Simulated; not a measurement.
# Ir, r2SCAN: a self-consistent calculation at fixed positions

Program: an electronic-structure code (development build), plane waves with its own PAW datasets. The cell is a known structure type with other elements put in, at an estimated volume. It was generated, and needn't be a real material.

## Input

Lengths are in Å, energies in eV and positions fractional. Keys for the starting density, mixing and convergence are left out.

```yaml
crystal:
  lattice:
    - [0.0, 1.846093, 1.846093]
    - [1.846093, 0.0, 1.846093]
    - [1.846093, 1.846093, 0.0]
  atoms:
    - { symbol: Ir, position: [0.0, 0.0, 0.0] }
kpoints:
  mp_grid: { grid: [8, 8, 8], shift: [0.0, 0.0, 0.0] }
magnetization:
  spin_polarized: false
scf:
  occupations: { method: methfessel_paxton, width: 0.1216 }
  lower_state_search: "off"
hamiltonian:
  pseudopotentials: { kind: paw }
  xc: r2scan
basis:
  ecutwfc: 500
```

## Result

- Free energy: -11948.3578 eV per cell, -11948.3578 eV per atom (its zero depends on the PAW datasets)
- Energy extrapolated to zero smearing: -11948.3578 eV per cell
- Valence electrons: 17
- k-points at the start of the run: 29
- Spin: not polarised

Electrons near each atom are the smooth valence density's integral over a sphere (radii in Å: Ir 1.40). The spheres may overlap, only waves up to 11 Å⁻¹ are summed, and the values aren't ionic charges.

| Atom | Electrons |
|---|---|
| Ir 1 | 16.70 |

Long-wave Fourier components of the smooth valence density, as its integral over the cell times exp(-iG·r), in electrons:

| h k l | d, Å | Re | Im |
|---|---|---|---|
| 0 1 0 | 2.132 | 6.34 | 0.00 |
| 1 0 0 | 2.132 | 6.34 | 0.00 |
| 1 1 1 | 2.132 | 6.34 | 0.00 |
| 0 0 1 | 2.132 | 6.34 | 0.00 |
| 0 1 1 | 1.846 | 4.86 | 0.00 |
| 1 0 1 | 1.846 | 4.86 | 0.00 |
| 1 1 0 | 1.846 | 4.86 | 0.00 |
| 0 1 -1 | 1.305 | 1.78 | 0.00 |
| 1 0 -1 | 1.305 | 1.78 | 0.00 |
| 1 1 2 | 1.305 | 1.78 | 0.00 |
| 1 2 1 | 1.305 | 1.78 | 0.00 |
| 1 -1 0 | 1.305 | 1.78 | 0.00 |
| 2 1 1 | 1.305 | 1.78 | 0.00 |
| 0 1 2 | 1.113 | 0.80 | 0.00 |

This state isn't known to be the ground state.
